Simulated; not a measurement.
# S8Sc4Cd2, r2SCAN: a self-consistent calculation at fixed positions

Program: an electronic-structure code (development build), plane waves with its own PAW datasets. The cell is a known structure type with other elements put in, then strained and with its atoms displaced. It was generated, and needn't be a real material.

## Input

Lengths are in Å, energies in eV and positions fractional. Keys for the starting density, mixing and convergence are left out.

```yaml
crystal:
  lattice:
    - [0.000789, 5.303406, 5.315198]
    - [5.316492, -0.059021, 5.375009]
    - [5.253519, 5.300244, 0.003952]
  atoms:
    - { symbol: S, position: [0.263401, 0.256005, 0.255461] }
    - { symbol: S, position: [0.288126, 0.72649, 0.743065] }
    - { symbol: S, position: [0.275967, 0.245543, 0.740258] }
    - { symbol: S, position: [0.759713, 0.261818, 0.741451] }
    - { symbol: S, position: [0.7081, 0.261817, 0.257022] }
    - { symbol: S, position: [0.741018, 0.732083, 0.739284] }
    - { symbol: S, position: [0.243678, 0.718614, 0.281999] }
    - { symbol: S, position: [0.74905, 0.77674, 0.246472] }
    - { symbol: Sc, position: [0.515528, 0.463125, 0.490057] }
    - { symbol: Sc, position: [0.00158, 0.513666, 0.495517] }
    - { symbol: Sc, position: [0.472519, 0.515803, 0.011955] }
    - { symbol: Sc, position: [0.491712, 0.001986, 0.526481] }
    - { symbol: Cd, position: [0.11914, 0.12951, 0.133999] }
    - { symbol: Cd, position: [0.88891, 0.857159, 0.875168] }
kpoints:
  mp_grid: { grid: [3, 3, 3], shift: [0.0, 0.0, 0.0] }
magnetization:
  spin_polarized: false
scf:
  occupations: { method: fermi_dirac }
  lower_state_search: "off"
hamiltonian:
  pseudopotentials: { kind: paw }
  xc: r2scan
basis:
  ecutwfc: 500
```

## Result

- Free energy: -32369.2947 eV per cell, -2312.0925 eV per atom (its zero depends on the PAW datasets)
- Energy extrapolated to zero smearing: -32369.2945 eV per cell
- Valence electrons: 132
- k-points at the start of the run: 14
- Spin: not polarised

Electrons near each atom are the smooth valence density's integral over a sphere (radii in Å: S 1.32, Sc 1.40, Cd 1.40). The spheres may overlap, only waves up to 11 Å⁻¹ are summed, and the values aren't ionic charges.

| Atom | Electrons |
|---|---|
| S 1 | 5.48 |
| S 2 | 5.50 |
| S 3 | 5.54 |
| S 4 | 5.39 |
| S 5 | 5.56 |
| S 6 | 5.52 |
| S 7 | 5.52 |
| S 8 | 5.46 |
| Sc 9 | 9.63 |
| Sc 10 | 9.57 |
| Sc 11 | 9.60 |
| Sc 12 | 9.58 |
| Cd 13 | 18.80 |
| Cd 14 | 18.92 |

Long-wave Fourier components of the smooth valence density, as the integral over the cell of the density times exp(-iG·r), in electrons:

| h k l | d, Å | Re | Im |
|---|---|---|---|
| 0 1 0 | 6.212 | 2.99 | 0.24 |
| 1 1 1 | 6.121 | -3.73 | -3.00 |
| 1 0 0 | 6.120 | 4.92 | -1.80 |
| 0 0 1 | 6.115 | 3.77 | -0.61 |
| 1 1 0 | 5.343 | -0.41 | 4.48 |
| 1 0 1 | 5.331 | 1.05 | -1.85 |
| 0 1 1 | 5.284 | -3.28 | 3.89 |
| 0 1 -1 | 3.793 | 30.7 | 1.89 |
| 1 2 1 | 3.780 | -31.1 | 4.58 |
| 1 -1 0 | 3.775 | 29.8 | -3.23 |
| 2 1 1 | 3.754 | -30.7 | 2.81 |
| 1 0 -1 | 3.735 | 30.4 | 0.01 |
| 1 1 2 | 3.731 | -30.3 | 5.31 |
| 1 2 0 | 3.241 | -35.4 | -4.88 |

This state isn't known to be the ground state.
